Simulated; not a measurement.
# Ga4Y2, r2SCAN: a self-consistent calculation at fixed positions

Program: an electronic-structure code (development build), plane waves with its own PAW datasets. The cell is disordered. It was generated, and needn't be a real material.

## Input

Lengths are in Å, energies in eV and positions fractional. Keys for the starting density, mixing and convergence are left out.

```yaml
crystal:
  lattice:
    - [5.546491, 0.93433, 0.346492]
    - [0.926511, 5.151714, 0.868172]
    - [-0.783962, -0.401327, 5.050577]
  atoms:
    - { symbol: Ga, position: [0.794882, 0.657951, 0.162104] }
    - { symbol: Ga, position: [0.996567, 0.975054, 0.350857] }
    - { symbol: Ga, position: [0.275065, 0.479024, 0.335062] }
    - { symbol: Ga, position: [0.569829, 0.169451, 0.043746] }
    - { symbol: "Y", position: [0.532304, 0.817268, 0.615215] }
    - { symbol: "Y", position: [0.024931, 0.238804, 0.835518] }
kpoints:
  mp_grid: { grid: [4, 4, 4], shift: [0.0, 0.0, 0.5] }
magnetization:
  spin_polarized: false
scf:
  occupations: { method: fermi_dirac }
  lower_state_search: "off"
hamiltonian:
  pseudopotentials: { kind: paw }
  xc: r2scan
basis:
  ecutwfc: 500
```

## Result

- Free energy: -22881.5397 eV per cell, -3813.5900 eV per atom (its zero depends on the PAW datasets)
- Energy extrapolated to zero smearing: -22881.4748 eV per cell
- Valence electrons: 74
- k-points at the start of the run: 32
- Spin: not polarised

Electrons near each atom are the smooth valence density's integral over a sphere (radii in Å: Ga 1.40, Y 1.40). The spheres may overlap, only waves up to 11 Å⁻¹ are summed, and the values aren't ionic charges.

| Atom | Electrons |
|---|---|
| Ga 1 | 12.20 |
| Ga 2 | 12.18 |
| Ga 3 | 12.01 |
| Ga 4 | 12.14 |
| Y 5 | 8.84 |
| Y 6 | 8.86 |

Long-wave Fourier components of the smooth valence density, as the integral over the cell of the density times exp(-iG·r), in electrons:

| h k l | d, Å | Re | Im |
|---|---|---|---|
| 1 0 0 | 5.248 | 2.51 | 5.15 |
| 0 0 1 | 5.074 | 2.45 | -19.1 |
| 0 1 0 | 4.959 | 3.13 | -0.83 |
| 1 1 0 | 4.473 | -5.18 | 6.93 |
| 1 0 -1 | 3.913 | -5.47 | 18.5 |
| 0 1 1 | 3.739 | 5.77 | -5.96 |
| 1 0 1 | 3.430 | -3.69 | 7.15 |
| 1 1 -1 | 3.392 | -27.1 | 5.04 |
| 0 1 -1 | 3.381 | -7.00 | -17.0 |
| 1 1 1 | 3.321 | 8.77 | -0.14 |
| 1 -1 0 | 3.101 | 10.5 | 5.61 |
| 1 -1 -1 | 2.829 | -1.15 | -1.33 |
| 2 1 0 | 2.753 | 16.4 | -18.0 |
| 1 2 0 | 2.627 | 20.1 | -10.3 |

This state isn't known to be the ground state.
